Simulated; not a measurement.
# Au4Pb4Tb4, PBE: a self-consistent calculation at fixed positions

Program: an electronic-structure code (development build), plane waves with its own PAW datasets. The cell is strained, with displaced atoms. It was generated, and needn't be a real material.

## Input

Lengths are in Å, energies in eV and positions fractional. Keys for the starting density, mixing and convergence are left out.

```yaml
crystal:
  lattice:
    - [-3.438223, 0.001206, 3.433813]
    - [3.44063, -6.882236, 3.433807]
    - [3.435297, 6.879317, 3.4333]
  atoms:
    - { symbol: Au, position: [0.9336, 0.136887, 0.359729] }
    - { symbol: Au, position: [0.001631, 0.619684, 0.866929] }
    - { symbol: Au, position: [0.524099, 0.132552, 0.869717] }
    - { symbol: Au, position: [0.53813, 0.599431, 0.351712] }
    - { symbol: Pb, position: [0.007098, 0.953383, 0.968962] }
    - { symbol: Pb, position: [0.000224, 0.490727, 0.474206] }
    - { symbol: Pb, position: [0.511538, 0.041876, 0.514324] }
    - { symbol: Pb, position: [0.433828, 0.528373, 0.013473] }
    - { symbol: Tb, position: [0.990834, 0.264863, 0.725763] }
    - { symbol: Tb, position: [0.995407, 0.750149, 0.240615] }
    - { symbol: Tb, position: [0.50347, 0.233159, 0.242392] }
    - { symbol: Tb, position: [0.482059, 0.779733, 0.774604] }
kpoints:
  mp_grid: { grid: [4, 3, 3], shift: [0.5, 0.0, 0.5] }
magnetization:
  spin_polarized: false
scf:
  occupations: { method: fermi_dirac }
  lower_state_search: "off"
hamiltonian:
  pseudopotentials: { kind: paw }
  xc: pbe
basis:
  ecutwfc: 420
```

## Result

- Free energy: -139982.7875 eV per cell, -11665.2323 eV per atom (its zero depends on the PAW datasets)
- Energy extrapolated to zero smearing: -139981.0600 eV per cell
- Valence electrons: 208
- k-points at the start of the run: 18
- Spin: not polarised

Electrons near each atom are the smooth valence density's integral over a sphere (radii in Å: Au 1.40, Pb 1.40, Tb 1.40). The spheres may overlap, only waves up to 11 Å⁻¹ are summed, and the values aren't ionic charges.

| Atom | Electrons |
|---|---|
| Au 1 | 18.07 |
| Au 2 | 18.06 |
| Au 3 | 17.92 |
| Au 4 | 17.94 |
| Pb 5 | 12.20 |
| Pb 6 | 12.13 |
| Pb 7 | 12.16 |
| Pb 8 | 12.17 |
| Tb 9 | 16.89 |
| Tb 10 | 16.87 |
| Tb 11 | 16.97 |
| Tb 12 | 16.91 |

Long-wave Fourier components of the smooth valence density, as its integral over the cell times exp(-iG·r), in electrons:

| h k l | d, Å | Re | Im |
|---|---|---|---|
| 0 1 0 | 7.940 | -1.10 | -2.33 |
| 0 0 1 | 7.936 | 3.97 | -1.68 |
| 0 1 -1 | 6.881 | 2.71 | 8.53 |
| 1 0 0 | 4.859 | 0.24 | 8.18 |
| 0 1 1 | 4.859 | -0.11 | 21.3 |
| 0 2 -1 | 4.149 | 8.33 | 4.80 |
| 0 1 -2 | 4.147 | 4.20 | 2.11 |
| 1 -1 0 | 4.147 | -14.2 | 0.68 |
| 1 0 -1 | 4.146 | -10.6 | -11.5 |
| 1 0 1 | 4.143 | 3.49 | -8.16 |
| 1 1 0 | 4.142 | 0.85 | 12.3 |
| 1 -1 1 | 3.970 | -14.5 | -55.3 |
| 0 2 0 | 3.970 | -17.4 | -53.2 |
| 1 1 -1 | 3.968 | -14.6 | 57.5 |

This state isn't known to be the ground state.
